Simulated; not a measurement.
# Sc2F4H8, a composed functional: a self-consistent calculation at fixed positions

Program: an electronic-structure code (development build), plane waves with its own PAW datasets. The cell is a known structure type with other elements put in, then strained and with its atoms displaced. It was generated, and needn't be a real material.

## Input

Lengths are in Å, energies in eV and positions fractional. Keys for the starting density, mixing and convergence are left out.

```yaml
crystal:
  lattice:
    - [-0.001658, 5.209348, -0.001057]
    - [5.407383, -0.001658, -0.091333]
    - [2.794379, 2.604905, -5.306896]
  atoms:
    - { symbol: Sc, position: [0.004991, 0.023426, 0.998038] }
    - { symbol: Sc, position: [0.762411, 0.245338, 0.495453] }
    - { symbol: F, position: [0.241046, 0.256229, 0.491801] }
    - { symbol: F, position: [0.01259, 0.503256, 0.983066] }
    - { symbol: F, position: [0.504327, 0.001872, 0.994692] }
    - { symbol: F, position: [0.761169, 0.754718, 0.491351] }
    - { symbol: H, position: [0.321616, 0.444788, 0.363446] }
    - { symbol: H, position: [0.20767, 0.545575, 0.893446] }
    - { symbol: H, position: [0.2764, 0.126974, 0.40393] }
    - { symbol: H, position: [0.898445, 0.554551, 0.894732] }
    - { symbol: H, position: [0.442859, 0.110564, 0.096596] }
    - { symbol: H, position: [0.519817, 0.677226, 0.629013] }
    - { symbol: H, position: [0.463031, 0.799333, 0.099898] }
    - { symbol: H, position: [0.842792, 0.707082, 0.607376] }
kpoints:
  mp_grid: { grid: [4, 4, 4], shift: [0.0, 0.5, 0.0] }
magnetization:
  spin_polarized: false
scf:
  occupations: { method: fermi_dirac }
  lower_state_search: "off"
hamiltonian:
  pseudopotentials: { kind: paw }
  xc: { exchange: r2scan, correlation: pbesol }
basis:
  ecutwfc: 500
```

## Result

- Free energy: -7642.6838 eV per cell, -545.9060 eV per atom (its zero depends on the PAW datasets)
- Energy extrapolated to zero smearing: -7642.5766 eV per cell
- Valence electrons: 58
- k-points at the start of the run: 32
- Spin: not polarised

Electrons near each atom are the smooth valence density's integral over a sphere (radii in Å: Sc 1.40, F 0.96, H 0.66). The spheres may overlap, only waves up to 11 Å⁻¹ are summed, and the values aren't ionic charges.

| Atom | Electrons |
|---|---|
| Sc 1 | 9.38 |
| Sc 2 | 9.36 |
| F 3 | 6.98 |
| F 4 | 7.05 |
| F 5 | 6.98 |
| F 6 | 6.94 |
| H 7 | 1.12 |
| H 8 | 1.20 |
| H 9 | 0.80 |
| H 10 | 1.08 |
| H 11 | 0.85 |
| H 12 | 0.69 |
| H 13 | 1.03 |
| H 14 | 1.08 |

Long-wave Fourier components of the smooth valence density, as its integral over the cell times exp(-iG·r), in electrons:

| h k l | d, Å | Re | Im |
|---|---|---|---|
| 0 0 1 | 5.258 | 0.14 | 0.14 |
| 0 1 1 | 4.876 | 6.25 | 5.38 |
| 0 1 0 | 4.742 | 7.03 | -8.06 |
| 1 0 1 | 4.669 | 5.49 | -7.03 |
| 1 0 0 | 4.667 | 8.11 | 6.22 |
| 1 -1 0 | 3.752 | 0.41 | 2.42 |
| 1 1 1 | 3.750 | -0.36 | -0.64 |
| 1 -1 -1 | 3.089 | -10.2 | 1.38 |
| 1 1 2 | 3.088 | -10.4 | -2.58 |
| 1 -1 1 | 3.021 | -10.5 | -0.90 |
| 1 1 0 | 3.019 | -10.2 | -0.48 |
| 0 1 2 | 2.988 | 8.41 | -8.89 |
| 1 0 2 | 2.909 | 8.11 | 8.04 |
| 1 0 -1 | 2.908 | 5.79 | -7.90 |

This state isn't known to be the ground state.
